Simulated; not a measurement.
# ZnO4C4H4, PBE: a self-consistent calculation at fixed positions

Program: an electronic-structure code (development build), plane waves with its own PAW datasets. The cell matches entry 7012468 of the Crystallography Open Database, at 1.049 times its volume per atom.

## Input

Lengths are in Å, energies in eV and positions fractional. Keys for the starting density, mixing and convergence are left out.

```yaml
crystal:
  lattice:
    - [3.853395, 3.040194, 0.0]
    - [3.853395, -3.040194, 0.0]
    - [2.017015, 0.0, -6.024729]
  atoms:
    - { symbol: Zn, position: [0.9956, 0.0044, 0.0] }
    - { symbol: O, position: [0.8061, 0.2007, 0.7488] }
    - { symbol: O, position: [0.7993, 0.1939, 0.2512] }
    - { symbol: C, position: [0.392, 0.414, 0.5863] }
    - { symbol: C, position: [0.586, 0.608, 0.4137] }
    - { symbol: H, position: [0.231, 0.538, 0.6679] }
    - { symbol: H, position: [0.462, 0.769, 0.3321] }
    - { symbol: H, position: [0.299541, 0.301958, 0.50174] }
    - { symbol: H, position: [0.698042, 0.700459, 0.49826] }
    - { symbol: C, position: [0.5435, 0.1941, 0.7576] }
    - { symbol: C, position: [0.8059, 0.4565, 0.2424] }
    - { symbol: O, position: [0.4096, 0.0128, 0.9029] }
    - { symbol: O, position: [0.9872, 0.5904, 0.0971] }
kpoints:
  mp_grid: { grid: [4, 4, 3], shift: [0.0, 0.0, 0.5] }
magnetization:
  spin_polarized: false
scf:
  occupations: { method: fermi_dirac }
  lower_state_search: "off"
hamiltonian:
  pseudopotentials: { kind: paw }
  xc: pbe
basis:
  ecutwfc: 420
```

## Result

- Free energy: -6655.6828 eV per cell, -511.9756 eV per atom (its zero depends on the PAW datasets)
- Energy extrapolated to zero smearing: -6655.6828 eV per cell
- Valence electrons: 56
- k-points at the start of the run: 17
- Spin: not polarised

Electrons near each atom are the smooth valence density's integral over a sphere (radii in Å: Zn 1.40, O 0.95, C 1.06, H 0.66). The spheres may overlap, only waves up to 11 Å⁻¹ are summed, and the values aren't ionic charges.

| Atom | Electrons |
|---|---|
| Zn 1 | 11.68 |
| O 2 | 5.93 |
| O 3 | 5.93 |
| C 4 | 4.75 |
| C 5 | 4.75 |
| H 6 | 1.00 |
| H 7 | 1.00 |
| H 8 | 0.87 |
| H 9 | 0.87 |
| C 10 | 5.41 |
| C 11 | 5.41 |
| O 12 | 5.94 |
| O 13 | 5.94 |

Long-wave Fourier components of the smooth valence density, as its integral over the cell times exp(-iG·r), in electrons:

| h k l | d, Å | Re | Im |
|---|---|---|---|
| 0 0 1 | 6.025 | 11.5 | 0.00 |
| 0 1 0 | 4.674 | 5.98 | -10.2 |
| 1 0 0 | 4.674 | 5.98 | 10.2 |
| 0 1 1 | 4.120 | 21.3 | 8.76 |
| 1 0 1 | 4.120 | 21.3 | -8.76 |
| 1 1 1 | 3.686 | -4.57 | 0.00 |
| 1 1 0 | 3.654 | 10.8 | 0.00 |
| 0 1 -1 | 3.376 | 8.43 | -6.19 |
| 1 0 -1 | 3.376 | 8.43 | 6.19 |
| 1 -1 0 | 3.040 | -2.55 | -0.82 |
| 0 0 2 | 3.012 | 1.33 | 0.00 |
| 0 1 2 | 2.805 | 4.72 | 18.9 |
| 1 0 2 | 2.805 | 4.72 | -18.9 |
| 1 1 2 | 2.801 | 5.15 | 0.00 |

This state isn't known to be the ground state.
